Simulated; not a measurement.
# Mn2S4Cs4, RPBE with spin-orbit coupling: a self-consistent calculation at fixed positions

Program: an electronic-structure code (development build), plane waves with its own PAW datasets. The cell is strained, with displaced atoms. It was generated, and needn't be a real material.

## Input

Lengths are in Å, energies in eV and positions fractional. Keys for the starting density, mixing and convergence are left out.

```yaml
crystal:
  lattice:
    - [0.104903, 0.040999, 6.343052]
    - [7.305755, -0.191361, 0.124121]
    - [3.426678, 6.620794, -3.06542]
  atoms:
    - { symbol: Mn, position: [0.266738, 0.014042, 0.996803] }
    - { symbol: Mn, position: [0.765616, 0.988206, 0.991167] }
    - { symbol: S, position: [0.922259, 0.274107, 0.821677] }
    - { symbol: S, position: [0.05497, 0.717687, 0.199756] }
    - { symbol: S, position: [0.618912, 0.034327, 0.202472] }
    - { symbol: S, position: [0.344452, 0.94372, 0.793498] }
    - { symbol: Cs, position: [0.186863, 0.15671, 0.308814] }
    - { symbol: Cs, position: [0.843313, 0.795498, 0.688584] }
    - { symbol: Cs, position: [0.358281, 0.463034, 0.683613] }
    - { symbol: Cs, position: [0.615866, 0.487318, 0.309246] }
kpoints:
  mp_grid: { grid: [3, 3, 3], shift: [0.5, 0.0, 0.0] }
magnetization:
  noncollinear: true
  spin_orbit: true
scf:
  occupations: { method: fermi_dirac }
hamiltonian:
  pseudopotentials: { kind: paw_fr }
  xc: rpbe
basis:
  ecutwfc: 420
```

## Result

- Free energy: -34172.7673 eV per cell, -3417.2767 eV per atom (its zero depends on the PAW datasets)
- Energy extrapolated to zero smearing: -34172.5571 eV per cell
- Valence electrons: 90
- k-points at the start of the run: 14
- Spin: spinor wavefunctions, with every site's spin moment under 0.01 μB

Electrons near each atom are the smooth valence density's integral over a sphere (radii in Å: Mn 1.40, S 1.32, Cs 1.40). The spheres may overlap, only waves up to 11 Å⁻¹ are summed, and the values aren't ionic charges.

| Atom | Electrons |
|---|---|
| Mn 1 | 14.63 |
| Mn 2 | 14.42 |
| S 3 | 5.33 |
| S 4 | 5.33 |
| S 5 | 5.40 |
| S 6 | 5.43 |
| Cs 7 | 6.74 |
| Cs 8 | 6.73 |
| Cs 9 | 6.73 |
| Cs 10 | 6.72 |

Long-wave Fourier components of the smooth valence density, as its integral over the cell times exp(-iG·r), in electrons:

| h k l | d, Å | Re | Im |
|---|---|---|---|
| 0 0 1 | 6.730 | 24.0 | 0.65 |
| 0 1 0 | 6.559 | 27.7 | -0.80 |
| 0 1 1 | 6.278 | 28.6 | -0.56 |
| 1 0 0 | 5.767 | -0.17 | -1.40 |
| 1 0 -1 | 5.704 | 1.54 | -1.12 |
| 1 1 0 | 4.868 | -3.55 | 1.09 |
| 1 -1 -1 | 4.707 | -0.28 | 0.80 |
| 1 1 -1 | 3.990 | -2.26 | -0.75 |
| 1 -1 0 | 3.940 | 6.73 | -3.44 |
| 0 1 -1 | 3.914 | 29.2 | -0.28 |
| 1 1 1 | 3.900 | -2.28 | -1.03 |
| 1 -1 -2 | 3.779 | -1.74 | 3.45 |
| 0 1 2 | 3.735 | 29.9 | 1.85 |
| 1 0 1 | 3.687 | 2.61 | 2.08 |

A later search on this cell and these settings reached a state 392 meV per atom lower, so the state above isn't the ground state.
